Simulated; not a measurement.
# Se6Tl6B2, a composed functional: a self-consistent calculation at fixed positions

Program: an electronic-structure code (development build), plane waves with its own PAW datasets. The cell is a known structure type with other elements put in, at an estimated volume. It was generated, and needn't be a real material. It carries a charge of -1 e.

## Input

Lengths are in Å, energies in eV and positions fractional. Keys for the starting density, mixing and convergence are left out.

```yaml
crystal:
  lattice:
    - [5.533078, 0.0, 0.0]
    - [0.0, 9.8577, 0.0]
    - [-0.961581, 0.0, 6.731125]
  atoms:
    - { symbol: Se, position: [0.6772, 0.25, 0.4384] }
    - { symbol: Se, position: [0.3228, 0.75, 0.5616] }
    - { symbol: Tl, position: [0.7298, 0.5553, 0.329] }
    - { symbol: Tl, position: [0.2702, 0.0553, 0.671] }
    - { symbol: Tl, position: [0.2702, 0.4447, 0.671] }
    - { symbol: Tl, position: [0.7298, 0.9447, 0.329] }
    - { symbol: B, position: [0.396, 0.25, 0.254] }
    - { symbol: B, position: [0.604, 0.75, 0.746] }
    - { symbol: Se, position: [0.2461, 0.0858, 0.1722] }
    - { symbol: Se, position: [0.7539, 0.5858, 0.8278] }
    - { symbol: Se, position: [0.7539, 0.9142, 0.8278] }
    - { symbol: Se, position: [0.2461, 0.4142, 0.1722] }
    - { symbol: Tl, position: [0.8232, 0.25, 0.9746] }
    - { symbol: Tl, position: [0.1768, 0.75, 0.0254] }
kpoints:
  mp_grid: { grid: [4, 2, 3], shift: [0.0, 0.0, 0.5] }
magnetization:
  spin_polarized: false
scf:
  occupations: { method: fermi_dirac, width: 0.0633 }
  lower_state_search: "off"
hamiltonian:
  pseudopotentials: { kind: paw }
  xc: { exchange: rpbe, correlation: lyp }
total_charge: -1
basis:
  ecutwfc: 420
```

## Result

- Free energy: -101822.7825 eV per cell, -7273.0559 eV per atom (its zero depends on the PAW datasets)
- Energy extrapolated to zero smearing: -101822.7689 eV per cell
- Valence electrons: 181
- k-points at the start of the run: 14
- Spin: not polarised

Electrons near each atom are the smooth valence density's integral over a sphere (radii in Å: Se 1.40, Tl 1.40, B 1.15). The spheres may overlap, only waves up to 11 Å⁻¹ are summed, and the values aren't ionic charges.

| Atom | Electrons |
|---|---|
| Se 1 | 15.31 |
| Se 2 | 15.31 |
| Tl 3 | 11.22 |
| Tl 4 | 11.22 |
| Tl 5 | 11.22 |
| Tl 6 | 11.22 |
| B 7 | 3.46 |
| B 8 | 3.46 |
| Se 9 | 15.32 |
| Se 10 | 15.32 |
| Se 11 | 15.32 |
| Se 12 | 15.32 |
| Tl 13 | 11.23 |
| Tl 14 | 11.23 |

Long-wave Fourier components of the smooth valence density, as the integral over the cell of the density times exp(-iG·r), in electrons:

| h k l | d, Å | Re | Im |
|---|---|---|---|
| 0 0 1 | 6.731 | 0.99 | 0.00 |
| 0 1 1 | 5.559 | -25.1 | 0.00 |
| 0 1 -1 | 5.559 | 25.1 | 0.00 |
| 1 0 0 | 5.478 | -10.8 | 0.00 |
| 0 2 0 | 4.929 | 4.81 | 0.00 |
| 1 1 0 | 4.788 | -1.85 | 0.00 |
| 1 -1 0 | 4.788 | 1.85 | 0.00 |
| 1 0 -1 | 4.577 | 32.4 | 0.00 |
| 1 1 -1 | 4.152 | -18.8 | 0.00 |
| 1 -1 -1 | 4.152 | 18.8 | 0.00 |
| 1 0 1 | 3.982 | 10.5 | 0.00 |
| 0 2 1 | 3.977 | 4.60 | 0.00 |
| 0 2 -1 | 3.977 | 4.60 | 0.00 |
| 1 1 1 | 3.692 | -5.99 | 0.00 |

This state isn't known to be the ground state.
